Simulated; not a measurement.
# SnNiCu2, RPBE: a self-consistent calculation at fixed positions

Program: an electronic-structure code (development build), plane waves with its own PAW datasets. The cell is strained, with displaced atoms. It was generated, and needn't be a real material.

## Input

Lengths are in Å, energies in eV and positions fractional. Keys for the starting density, mixing and convergence are left out.

```yaml
crystal:
  lattice:
    - [0.101686, 3.203061, 3.030871]
    - [2.916093, 0.161721, 2.970836]
    - [3.033401, 3.260334, 0.044412]
  atoms:
    - { symbol: Sn, position: [0.028514, 0.957193, 0.973838] }
    - { symbol: Ni, position: [0.490251, 0.492768, 0.475447] }
    - { symbol: Cu, position: [0.259505, 0.206303, 0.283312] }
    - { symbol: Cu, position: [0.764339, 0.731969, 0.743781] }
kpoints:
  mp_grid: { grid: [5, 5, 5], shift: [0.5, 0.0, 0.0] }
magnetization:
  spin_polarized: false
scf:
  occupations: { method: fermi_dirac, width: 0.1342 }
  lower_state_search: "off"
hamiltonian:
  pseudopotentials: { kind: paw }
  xc: rpbe
basis:
  ecutwfc: 420
```

## Result

- Free energy: -25137.7316 eV per cell, -6284.4329 eV per atom (its zero depends on the PAW datasets)
- Energy extrapolated to zero smearing: -25137.6779 eV per cell
- Valence electrons: 70
- k-points at the start of the run: 63
- Spin: not polarised

Electrons near each atom are the smooth valence density's integral over a sphere (radii in Å: Sn 1.40, Ni 1.38, Cu 1.40). The spheres may overlap, only waves up to 11 Å⁻¹ are summed, and the values aren't ionic charges.

| Atom | Electrons |
|---|---|
| Sn 1 | 12.55 |
| Ni 2 | 17.69 |
| Cu 3 | 18.85 |
| Cu 4 | 18.80 |

Long-wave Fourier components of the smooth valence density, as the integral over the cell of the density times exp(-iG·r), in electrons:

| h k l | d, Å | Re | Im |
|---|---|---|---|
| 1 1 1 | 3.592 | -4.28 | -1.42 |
| 0 0 1 | 3.528 | -9.19 | -0.41 |
| 1 0 0 | 3.439 | -5.06 | -2.55 |
| 0 1 0 | 3.351 | -3.33 | 2.20 |
| 1 0 1 | 3.143 | -7.09 | 7.61 |
| 1 1 0 | 2.977 | -7.12 | -1.26 |
| 0 1 1 | 2.918 | -8.16 | 2.91 |
| 1 1 2 | 2.220 | 40.0 | 5.75 |
| 2 1 1 | 2.200 | 40.9 | 3.02 |
| 0 1 -1 | 2.125 | 38.9 | 5.80 |
| 1 0 -1 | 2.091 | 39.3 | -2.62 |
| 1 2 1 | 2.077 | 37.8 | 11.3 |
| 1 -1 0 | 2.066 | 38.0 | -8.34 |
| 2 1 2 | 1.930 | -7.24 | -3.12 |

This state isn't known to be the ground state. Spin polarisation was switched off, and a magnetic state may lie much lower.
